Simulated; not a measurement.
# LiGeTe, a composed functional: a self-consistent calculation at fixed positions

Program: an electronic-structure code (development build), plane waves with its own PAW datasets. The cell is a known structure type with other elements put in, at an estimated volume. It was generated, and needn't be a real material.

## Input

Lengths are in Å, energies in eV and positions fractional. Keys for the starting density, mixing and convergence are left out.

```yaml
crystal:
  lattice:
    - [0.0, 5.304928, 0.0]
    - [5.304928, 0.0, 0.0]
    - [2.652464, 2.652464, -5.583788]
  atoms:
    - { symbol: Li, position: [0.0, 0.0, 0.0] }
    - { symbol: Ge, position: [0.25, 0.75, 0.5] }
    - { symbol: Te, position: [0.5, 0.5, 0.0] }
kpoints:
  mp_grid: { grid: [4, 4, 3], shift: [0.5, 0.5, 0.0] }
magnetization:
  spin_polarized: false
scf:
  occupations: { method: fermi_dirac }
  lower_state_search: "off"
hamiltonian:
  pseudopotentials: { kind: paw }
  xc: { exchange: r2scan, correlation: pbe }
basis:
  ecutwfc: 500
```

## Result

- Free energy: -11499.0572 eV per cell, -3833.0191 eV per atom (its zero depends on the PAW datasets)
- Energy extrapolated to zero smearing: -11499.0108 eV per cell
- Valence electrons: 33
- k-points at the start of the run: 16
- Spin: not polarised

Electrons near each atom are the smooth valence density's integral over a sphere (radii in Å: Li 1.40, Ge 1.40, Te 1.40). The spheres may overlap, only waves up to 11 Å⁻¹ are summed, and the values aren't ionic charges.

| Atom | Electrons |
|---|---|
| Li 1 | 2.10 |
| Ge 2 | 12.22 |
| Te 3 | 13.90 |

Long-wave Fourier components of the smooth valence density, as its integral over the cell times exp(-iG·r), in electrons:

| h k l | d, Å | Re | Im |
|---|---|---|---|
| 0 0 1 | 5.584 | 3.56 | 0.00 |
| 0 1 0 | 4.792 | -10.7 | 11.6 |
| 0 1 1 | 4.792 | -10.7 | -11.6 |
| 1 0 0 | 4.792 | -10.7 | -11.6 |
| 1 0 1 | 4.792 | -10.7 | 11.6 |
| 1 1 1 | 3.751 | 2.29 | 0.00 |
| 1 -1 0 | 3.751 | 2.28 | 0.00 |
| 1 1 0 | 3.114 | 21.0 | 0.00 |
| 1 1 2 | 3.114 | 21.1 | 0.00 |
| 1 -1 1 | 3.114 | 21.1 | 0.00 |
| 1 -1 -1 | 3.114 | 21.1 | 0.00 |
| 0 1 2 | 3.047 | -7.62 | 9.59 |
| 0 1 -1 | 3.047 | -7.63 | -9.58 |
| 1 0 2 | 3.047 | -7.62 | -9.59 |

This state isn't known to be the ground state.
